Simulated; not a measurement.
# Cu2Sc2O4, revPBE: a self-consistent calculation at fixed positions

Program: an electronic-structure code (development build), plane waves with its own PAW datasets. The cell matches entry 4000165 of the Crystallography Open Database, at 0.988 times its volume per atom.

## Input

Lengths are in Å, energies in eV and positions fractional. Keys for the starting density, mixing and convergence are left out.

```yaml
crystal:
  lattice:
    - [1.609386, 2.787538, 0.0]
    - [-1.609386, 2.787538, 0.0]
    - [0.0, 0.0, 11.373031]
  atoms:
    - { symbol: Cu, position: [0.3333, 0.3334, 0.25] }
    - { symbol: Cu, position: [0.6666, 0.6667, 0.75] }
    - { symbol: Sc, position: [0.0, 0.0, 0.0] }
    - { symbol: Sc, position: [0.0, 0.0, 0.5] }
    - { symbol: O, position: [0.3333, 0.3334, 0.08976] }
    - { symbol: O, position: [0.6666, 0.6667, 0.58976] }
    - { symbol: O, position: [0.3333, 0.3334, 0.41024] }
    - { symbol: O, position: [0.6667, 0.6667, 0.91024] }
kpoints:
  mp_grid: { grid: [6, 6, 2], shift: [0.0, 0.0, 0.5] }
magnetization:
  spin_polarized: false
scf:
  occupations: { method: methfessel_paxton, width: 0.2633 }
  lower_state_search: "off"
hamiltonian:
  pseudopotentials: { kind: paw }
  xc: revpbe
basis:
  ecutwfc: 420
```

## Result

- Free energy: -19819.2564 eV per cell, -2477.4070 eV per atom (its zero depends on the PAW datasets)
- Energy extrapolated to zero smearing: -19819.2564 eV per cell
- Valence electrons: 84
- k-points at the start of the run: 36
- Spin: not polarised

Electrons near each atom are the smooth valence density's integral over a sphere (radii in Å: Cu 1.40, Sc 1.40, O 0.95). The spheres may overlap, only waves up to 11 Å⁻¹ are summed, and the values aren't ionic charges.

| Atom | Electrons |
|---|---|
| Cu 1 | 19.04 |
| Cu 2 | 19.04 |
| Sc 3 | 9.96 |
| Sc 4 | 9.96 |
| O 5 | 5.80 |
| O 6 | 5.80 |
| O 7 | 5.80 |
| O 8 | 5.80 |

Long-wave Fourier components of the smooth valence density, as its integral over the cell times exp(-iG·r), in electrons:

| h k l | d, Å | Re | Im |
|---|---|---|---|
| 0 0 2 | 5.686 | -7.19 | 0.00 |
| 0 0 4 | 2.843 | 29.6 | 0.00 |
| 0 1 0 | 2.788 | -10.8 | 0.01 |
| 1 0 0 | 2.788 | -10.8 | -0.01 |
| 1 1 0 | 2.788 | -10.8 | 0.00 |
| 0 1 1 | 2.707 | -31.7 | 0.01 |
| 0 1 -1 | 2.707 | 31.7 | -0.01 |
| 1 0 1 | 2.707 | -31.7 | -0.01 |
| 1 0 -1 | 2.707 | 31.7 | 0.01 |
| 1 1 1 | 2.707 | 31.7 | 0.00 |
| 1 1 -1 | 2.707 | -31.7 | 0.00 |
| 0 1 2 | 2.503 | 20.5 | 0.00 |
| 0 1 -2 | 2.503 | 20.5 | 0.00 |
| 1 0 2 | 2.503 | 20.5 | 0.01 |

This state isn't known to be the ground state.
